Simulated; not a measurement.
# Ni2LaSi2, r2SCAN +U: a self-consistent calculation at fixed positions

Program: an electronic-structure code (development build), plane waves with its own PAW datasets. The cell matches entry 1537825 of the Crystallography Open Database, at 1.032 times its volume per atom.

## Input

Lengths are in Å, energies in eV and positions fractional. Keys for the starting density, mixing and convergence are left out.

```yaml
crystal:
  lattice:
    - [-2.07345277, 2.07345277, 4.90088837]
    - [2.07345277, -2.07345277, 4.90088837]
    - [2.07345277, 2.07345277, -4.90088837]
  atoms:
    - { symbol: Ni, position: [0.75, 0.25, 0.5] }
    - { symbol: Ni, position: [0.25, 0.75, 0.5] }
    - { symbol: La, position: [0.0, 0.0, 0.0] }
    - { symbol: Si, position: [0.375, 0.375, 0.0] }
    - { symbol: Si, position: [0.625, 0.625, 0.0] }
kpoints:
  mp_grid: { grid: [5, 5, 6], shift: [0.5, 0.5, 0.5] }
magnetization:
  spin_polarized: false
scf:
  occupations: { method: fermi_dirac }
  lower_state_search: "off"
hamiltonian:
  pseudopotentials: { kind: paw }
  xc: r2scan
  hubbard:
    projectors: all-electron-ortho-atomic
    sites: [{ species: Ni, l: d, u_eff: 3.95 }]
basis:
  ecutwfc: 500
```

## Result

- Free energy: -19233.4193 eV per cell, -3846.6839 eV per atom (its zero depends on the PAW datasets)
- Energy extrapolated to zero smearing: -19233.3659 eV per cell
- Valence electrons: 55
- k-points at the start of the run: 45
- Spin: not polarised

Electrons near each atom are the smooth valence density's integral over a sphere (radii in Å: Ni 1.38, La 1.40, Si 1.40). The spheres may overlap, only waves up to 11 Å⁻¹ are summed, and the values aren't ionic charges.

| Atom | Electrons |
|---|---|
| Ni 1 | 17.84 |
| Ni 2 | 17.84 |
| La 3 | 8.27 |
| Si 4 | 3.54 |
| Si 5 | 3.54 |

Eigenvalues of the Hubbard occupation matrices (for one spin):

- Ni 1 3d: 0.89 0.90 0.90 0.91 0.91
- Ni 2 3d: 0.89 0.90 0.90 0.91 0.91

Long-wave Fourier components of the smooth valence density, as its integral over the cell times exp(-iG·r), in electrons:

| h k l | d, Å | Re | Im |
|---|---|---|---|
| 1 1 -1 | 4.901 | -25.0 | 0.00 |
| 0 1 0 | 3.819 | 3.03 | 0.00 |
| 0 1 -1 | 3.819 | 3.03 | 0.00 |
| 1 0 0 | 3.819 | 3.03 | 0.00 |
| 1 0 -1 | 3.819 | 3.03 | 0.00 |
| 1 -1 0 | 2.932 | -21.4 | 0.00 |
| 0 0 1 | 2.932 | -21.4 | 0.00 |
| 1 2 -2 | 2.566 | 3.74 | 0.00 |
| 1 2 -1 | 2.566 | 3.74 | 0.00 |
| 2 1 -2 | 2.566 | 3.74 | 0.00 |
| 2 1 -1 | 2.566 | 3.74 | 0.00 |
| 0 2 -1 | 2.516 | 27.7 | 0.00 |
| 1 1 0 | 2.516 | 27.7 | 0.00 |
| 2 0 -1 | 2.516 | 27.7 | 0.00 |

This state isn't known to be the ground state.
